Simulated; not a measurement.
# S2O8Mn2, a composed functional: a self-consistent calculation at fixed positions

Program: an electronic-structure code (development build), plane waves with its own PAW datasets. The cell matches entry 1538523 of the Crystallography Open Database, at 1.040 times its volume per atom.

## Input

Lengths are in Å, energies in eV and positions fractional. Keys for the starting density, mixing and convergence are left out.

```yaml
crystal:
  lattice:
    - [2.66820588, 4.07601756, 0.0]
    - [2.66820588, -4.07601756, 0.0]
    - [0.0, 0.0, -6.93824715]
  atoms:
    - { symbol: S, position: [0.35, 0.65, 0.75] }
    - { symbol: S, position: [0.65, 0.35, 0.25] }
    - { symbol: O, position: [0.25, 0.75, 0.942] }
    - { symbol: O, position: [0.75, 0.25, 0.442] }
    - { symbol: O, position: [0.75, 0.25, 0.058] }
    - { symbol: O, position: [0.25, 0.75, 0.558] }
    - { symbol: Mn, position: [0.0, 0.0, 0.0] }
    - { symbol: Mn, position: [0.0, 0.0, 0.5] }
    - { symbol: O, position: [0.719, 0.781, 0.75] }
    - { symbol: O, position: [0.281, 0.219, 0.25] }
    - { symbol: O, position: [0.781, 0.719, 0.25] }
    - { symbol: O, position: [0.219, 0.281, 0.75] }
kpoints:
  mp_grid: { grid: [4, 4, 3], shift: [0.0, 0.0, 0.0] }
magnetization:
  spin_polarized: false
scf:
  occupations: { method: fermi_dirac, width: 0.0116 }
  lower_state_search: "off"
hamiltonian:
  pseudopotentials: { kind: paw }
  xc: { exchange: { pbe: 0.58, slater: 0.42 }, correlation: pbesol }
basis:
  ecutwfc: 420
```

## Result

- Free energy: -13975.7242 eV per cell, -1164.6437 eV per atom (its zero depends on the PAW datasets)
- Energy extrapolated to zero smearing: -13975.7166 eV per cell
- Valence electrons: 90
- k-points at the start of the run: 14
- Spin: not polarised

Electrons near each atom are the smooth valence density's integral over a sphere (radii in Å: S 1.32, O 0.95, Mn 1.40). The spheres may overlap, only waves up to 11 Å⁻¹ are summed, and the values aren't ionic charges.

| Atom | Electrons |
|---|---|
| S 1 | 7.96 |
| S 2 | 7.96 |
| O 3 | 5.75 |
| O 4 | 5.75 |
| O 5 | 5.75 |
| O 6 | 5.75 |
| Mn 7 | 14.27 |
| Mn 8 | 14.27 |
| O 9 | 5.68 |
| O 10 | 5.68 |
| O 11 | 5.68 |
| O 12 | 5.68 |

Long-wave Fourier components of the smooth valence density, as its integral over the cell times exp(-iG·r), in electrons:

| h k l | d, Å | Re | Im |
|---|---|---|---|
| 0 1 0 | 4.465 | 20.3 | 0.00 |
| 1 0 0 | 4.465 | 20.3 | 0.00 |
| 1 -1 0 | 4.076 | 20.0 | 0.00 |
| 0 1 1 | 3.755 | -11.9 | 0.00 |
| 0 1 -1 | 3.755 | 11.9 | 0.00 |
| 1 0 1 | 3.755 | 11.9 | 0.00 |
| 1 0 -1 | 3.755 | -11.9 | 0.00 |
| 1 -1 1 | 3.514 | -12.5 | 0.00 |
| 1 -1 -1 | 3.514 | 12.5 | 0.00 |
| 0 0 2 | 3.469 | 11.9 | 0.00 |
| 0 1 2 | 2.739 | 21.7 | 0.00 |
| 0 1 -2 | 2.739 | 21.7 | 0.00 |
| 1 0 2 | 2.739 | 21.7 | 0.00 |
| 1 0 -2 | 2.739 | 21.7 | 0.00 |

This state isn't known to be the ground state.
